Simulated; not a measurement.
# B6Ru3Lu2, r2SCAN: a self-consistent calculation at fixed positions

Program: an electronic-structure code (development build), plane waves with its own PAW datasets. The cell is a known structure type with other elements put in, then strained and with its atoms displaced. It was generated, and needn't be a real material.

## Input

Lengths are in Å, energies in eV and positions fractional. Keys for the starting density, mixing and convergence are left out.

```yaml
crystal:
  lattice:
    - [3.883286, 4.415415, -0.021189]
    - [3.801587, -4.343141, 0.033296]
    - [-0.005457, 0.021724, -3.46821]
  atoms:
    - { symbol: B, position: [0.397513, 0.062145, 0.543256] }
    - { symbol: B, position: [0.589804, 0.931259, 0.463713] }
    - { symbol: B, position: [0.083484, 0.376786, 0.501005] }
    - { symbol: B, position: [0.912346, 0.60709, 0.487517] }
    - { symbol: Ru, position: [0.978364, 0.004802, 0.486124] }
    - { symbol: B, position: [0.373062, 0.367948, 0.466979] }
    - { symbol: B, position: [0.621751, 0.625609, 0.495011] }
    - { symbol: Ru, position: [0.235914, 0.240458, 0.002761] }
    - { symbol: Ru, position: [0.766903, 0.770242, 0.008188] }
    - { symbol: Lu, position: [0.271059, 0.738818, 0.02272] }
    - { symbol: Lu, position: [0.725902, 0.306075, 0.027367] }
kpoints:
  mp_grid: { grid: [3, 3, 5], shift: [0.5, 0.5, 0.5] }
magnetization:
  spin_polarized: false
scf:
  occupations: { method: fermi_dirac }
  lower_state_search: "off"
hamiltonian:
  pseudopotentials: { kind: paw }
  xc: r2scan
basis:
  ecutwfc: 500
```

## Result

- Free energy: -48101.7953 eV per cell, -4372.8905 eV per atom (its zero depends on the PAW datasets)
- Energy extrapolated to zero smearing: -48101.7159 eV per cell
- Valence electrons: 116
- k-points at the start of the run: 23
- Spin: not polarised

Electrons near each atom are the smooth valence density's integral over a sphere (radii in Å: B 1.15, Ru 1.40, Lu 1.40). The spheres may overlap, only waves up to 11 Å⁻¹ are summed, and the values aren't ionic charges.

| Atom | Electrons |
|---|---|
| B 1 | 3.50 |
| B 2 | 3.56 |
| B 3 | 3.44 |
| B 4 | 3.36 |
| Ru 5 | 15.79 |
| B 6 | 3.61 |
| B 7 | 3.48 |
| Ru 8 | 16.11 |
| Ru 9 | 16.13 |
| Lu 10 | 23.09 |
| Lu 11 | 23.16 |

Long-wave Fourier components of the smooth valence density, as its integral over the cell times exp(-iG·r), in electrons:

| h k l | d, Å | Re | Im |
|---|---|---|---|
| 1 0 0 | 5.830 | 6.85 | 1.64 |
| 0 1 0 | 5.723 | 4.64 | 0.62 |
| 1 -1 0 | 4.378 | -0.06 | -3.13 |
| 1 1 0 | 3.842 | 19.7 | -3.43 |
| 0 0 1 | 3.468 | 37.6 | -8.05 |
| 1 0 1 | 2.988 | -9.41 | -1.41 |
| 0 1 -1 | 2.980 | -13.5 | 0.70 |
| 1 0 -1 | 2.973 | -11.8 | -1.37 |
| 0 1 1 | 2.952 | -13.1 | 2.01 |
| 2 0 0 | 2.915 | -39.5 | 2.38 |
| 0 2 0 | 2.861 | -36.1 | 9.30 |
| 2 -1 0 | 2.746 | 24.2 | 5.11 |
| 1 -1 1 | 2.735 | -21.4 | -2.52 |
| 1 -2 0 | 2.712 | 23.5 | 6.92 |

This state isn't known to be the ground state.
